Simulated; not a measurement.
# Zn2C2O6, r2SCAN: a self-consistent calculation at fixed positions

Program: an electronic-structure code (development build), plane waves with its own PAW datasets. The cell is a slab in vacuum. It was generated, and needn't be a real material.

## Input

Lengths are in Å, energies in eV and positions fractional. Keys for the starting density, mixing and convergence are left out.

```yaml
crystal:
  lattice:
    - [4.526276, 0.0, 0.0]
    - [2.359064, 5.022866, 0.0]
    - [0.0, 0.0, 12.558774]
  atoms:
    - { symbol: Zn, position: [0.626119, 0.854801, 0.258345] }
    - { symbol: Zn, position: [0.368976, 0.41333, 0.109243] }
    - { symbol: C, position: [0.696755, 0.73965, 0.045178] }
    - { symbol: C, position: [0.986963, 0.153288, 0.186431] }
    - { symbol: O, position: [0.589319, 0.702471, 0.119651] }
    - { symbol: O, position: [0.994791, 0.709907, 0.017475] }
    - { symbol: O, position: [0.147294, 0.610704, 0.256945] }
    - { symbol: O, position: [0.110199, 0.186592, 0.105917] }
    - { symbol: O, position: [0.744168, 0.134475, 0.188556] }
    - { symbol: O, position: [0.190902, 0.079432, 0.281116] }
kpoints:
  mp_grid: { grid: [5, 4, 1], shift: [0.5, 0.0, 0.0] }
magnetization:
  spin_polarized: false
scf:
  occupations: { method: fermi_dirac }
  lower_state_search: "off"
hamiltonian:
  pseudopotentials: { kind: paw }
  xc: r2scan
basis:
  ecutwfc: 500
```

## Result

- Free energy: -10556.5333 eV per cell, -1055.6533 eV per atom (its zero depends on the PAW datasets)
- Energy extrapolated to zero smearing: -10556.4584 eV per cell
- Valence electrons: 68
- k-points at the start of the run: 11
- Spin: not polarised

Electrons near each atom are the smooth valence density's integral over a sphere (radii in Å: Zn 1.40, C 1.06, O 0.95). The spheres may overlap, only waves up to 11 Å⁻¹ are summed, and the values aren't ionic charges.

| Atom | Electrons |
|---|---|
| Zn 1 | 11.59 |
| Zn 2 | 11.27 |
| C 3 | 5.61 |
| C 4 | 6.44 |
| O 5 | 6.22 |
| O 6 | 5.78 |
| O 7 | 5.42 |
| O 8 | 6.12 |
| O 9 | 6.26 |
| O 10 | 5.78 |

Long-wave Fourier components of the smooth valence density, as its integral over the cell times exp(-iG·r), in electrons:

| h k l | d, Å | Re | Im |
|---|---|---|---|
| 0 0 1 | 12.559 | 29.1 | -49.1 |
| 0 0 2 | 6.279 | -15.9 | -27.0 |
| 0 1 0 | 5.023 | 2.45 | 5.52 |
| 0 1 1 | 4.664 | -5.19 | -4.62 |
| 0 1 -1 | 4.664 | -7.90 | 7.29 |
| 0 0 3 | 4.186 | -5.36 | 1.26 |
| 1 1 0 | 4.156 | -9.32 | 3.83 |
| 1 0 0 | 4.097 | -1.49 | -2.02 |
| 1 1 1 | 3.946 | -1.53 | 11.1 |
| 1 1 -1 | 3.946 | -2.11 | -1.31 |
| 0 1 2 | 3.922 | -18.2 | 7.33 |
| 0 1 -2 | 3.922 | -5.49 | -5.32 |
| 1 0 1 | 3.895 | -1.14 | 2.96 |
| 1 0 -1 | 3.895 | 1.37 | -4.27 |

This state isn't known to be the ground state.
